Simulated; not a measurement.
# HgPt2I4, PBE: a self-consistent calculation at fixed positions

Program: an electronic-structure code (development build), plane waves with its own PAW datasets. The cell is a known structure type with other elements put in, at an estimated volume. It was generated, and needn't be a real material.

## Input

Lengths are in Å, energies in eV and positions fractional. Keys for the starting density, mixing and convergence are left out.

```yaml
crystal:
  lattice:
    - [6.34595, 0.0, 0.0]
    - [0.0, 6.34595, 0.0]
    - [0.0, 0.0, 6.34595]
  atoms:
    - { symbol: Hg, position: [0.0, 0.0, 0.0] }
    - { symbol: Pt, position: [0.0, 0.5, 0.5] }
    - { symbol: Pt, position: [0.5, 0.0, 0.5] }
    - { symbol: I, position: [0.27, 0.27, 0.225] }
    - { symbol: I, position: [0.27, 0.73, 0.775] }
    - { symbol: I, position: [0.73, 0.73, 0.225] }
    - { symbol: I, position: [0.73, 0.27, 0.775] }
kpoints:
  mp_grid: { grid: [3, 3, 3], shift: [0.0, 0.0, 0.0] }
magnetization:
  spin_polarized: false
scf:
  occupations: { method: fermi_dirac }
  lower_state_search: "off"
hamiltonian:
  pseudopotentials: { kind: paw }
  xc: pbe
basis:
  ecutwfc: 420
```

## Result

- Free energy: -68909.3996 eV per cell, -9844.1999 eV per atom (its zero depends on the PAW datasets)
- Energy extrapolated to zero smearing: -68909.2807 eV per cell
- Valence electrons: 124
- k-points at the start of the run: 6
- Spin: not polarised

Electrons near each atom are the smooth valence density's integral over a sphere (radii in Å: Hg 1.40, Pt 1.40, I 1.40). The spheres may overlap, only waves up to 11 Å⁻¹ are summed, and the values aren't ionic charges.

| Atom | Electrons |
|---|---|
| Hg 1 | 18.57 |
| Pt 2 | 16.71 |
| Pt 3 | 16.71 |
| I 4 | 15.02 |
| I 5 | 15.02 |
| I 6 | 15.02 |
| I 7 | 15.02 |

Long-wave Fourier components of the smooth valence density, as its integral over the cell times exp(-iG·r), in electrons:

| h k l | d, Å | Re | Im |
|---|---|---|---|
| 0 0 1 | 6.346 | -4.98 | 0.00 |
| 0 1 0 | 6.346 | 10.3 | 0.00 |
| 1 0 0 | 6.346 | 10.3 | 0.00 |
| 0 1 1 | 4.487 | 14.8 | 0.00 |
| 0 1 -1 | 4.487 | 14.8 | 0.00 |
| 1 0 1 | 4.487 | 14.8 | 0.00 |
| 1 0 -1 | 4.487 | 14.8 | 0.00 |
| 1 1 0 | 4.487 | -11.7 | 0.00 |
| 1 -1 0 | 4.487 | -11.7 | 0.00 |
| 1 1 1 | 3.664 | 39.9 | 45.4 |
| 1 1 -1 | 3.664 | 39.9 | -45.4 |
| 1 -1 1 | 3.664 | 39.9 | -45.4 |
| 1 -1 -1 | 3.664 | 39.9 | 45.4 |
| 0 0 2 | 3.173 | -4.14 | 0.00 |

This state isn't known to be the ground state.
